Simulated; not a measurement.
# Hf2Si2Se2, PBE: a self-consistent calculation at fixed positions

Program: an electronic-structure code (development build), plane waves with its own PAW datasets. The cell is a crystal's, with a point defect. It was generated, and needn't be a real material.

## Input

Lengths are in Å, energies in eV and positions fractional. Keys for the starting density, mixing and convergence are left out.

```yaml
crystal:
  lattice:
    - [3.698205, -0.006991, -0.066724]
    - [-0.006991, 3.552343, -0.042453]
    - [-0.152932, -0.097302, 8.246539]
  atoms:
    - { symbol: Hf, position: [0.986205, 0.51976, 0.26604] }
    - { symbol: Si, position: [0.485887, 0.002452, 0.745044] }
    - { symbol: Si, position: [0.017657, 0.009894, 0.993505] }
    - { symbol: Hf, position: [0.485872, 0.4982, 0.996968] }
    - { symbol: Se, position: [0.998881, 0.518495, 0.615207] }
    - { symbol: Se, position: [0.514434, 0.019619, 0.380326] }
kpoints:
  mp_grid: { grid: [5, 5, 3], shift: [0.5, 0.0, 0.5] }
magnetization:
  spin_polarized: false
scf:
  occupations: { method: fermi_dirac }
  lower_state_search: "off"
hamiltonian:
  pseudopotentials: { kind: paw }
  xc: pbe
basis:
  ecutwfc: 420
```

## Result

- Free energy: -43653.4571 eV per cell, -7275.5762 eV per atom (its zero depends on the PAW datasets)
- Energy extrapolated to zero smearing: -43653.4034 eV per cell
- Valence electrons: 92
- k-points at the start of the run: 38
- Spin: not polarised

Electrons near each atom are the smooth valence density's integral over a sphere (radii in Å: Hf 1.40, Si 1.40, Se 1.40). The spheres may overlap, only waves up to 11 Å⁻¹ are summed, and the values aren't ionic charges.

| Atom | Electrons |
|---|---|
| Hf 1 | 24.11 |
| Si 2 | 3.15 |
| Si 3 | 3.82 |
| Hf 4 | 24.41 |
| Se 5 | 14.96 |
| Se 6 | 15.18 |

Long-wave Fourier components of the smooth valence density, as the integral over the cell of the density times exp(-iG·r), in electrons:

| h k l | d, Å | Re | Im |
|---|---|---|---|
| 0 0 1 | 8.241 | 2.99 | -20.6 |
| 0 0 2 | 4.120 | 3.06 | 4.91 |
| 1 0 0 | 3.696 | 0.04 | 0.78 |
| 0 1 0 | 3.552 | -35.1 | 1.92 |
| 1 0 -1 | 3.420 | -21.8 | 1.70 |
| 1 0 1 | 3.327 | -16.7 | -7.25 |
| 0 1 -1 | 3.290 | -15.5 | -4.36 |
| 0 1 1 | 3.234 | -14.4 | 3.23 |
| 1 0 -2 | 2.803 | -29.3 | 15.0 |
| 0 0 3 | 2.747 | 34.4 | 16.3 |
| 0 1 -2 | 2.722 | -2.94 | -18.5 |
| 1 0 2 | 2.703 | -30.8 | -20.3 |
| 0 1 2 | 2.659 | 1.12 | 14.0 |
| 1 -1 0 | 2.567 | -19.1 | -3.68 |

This state isn't known to be the ground state.
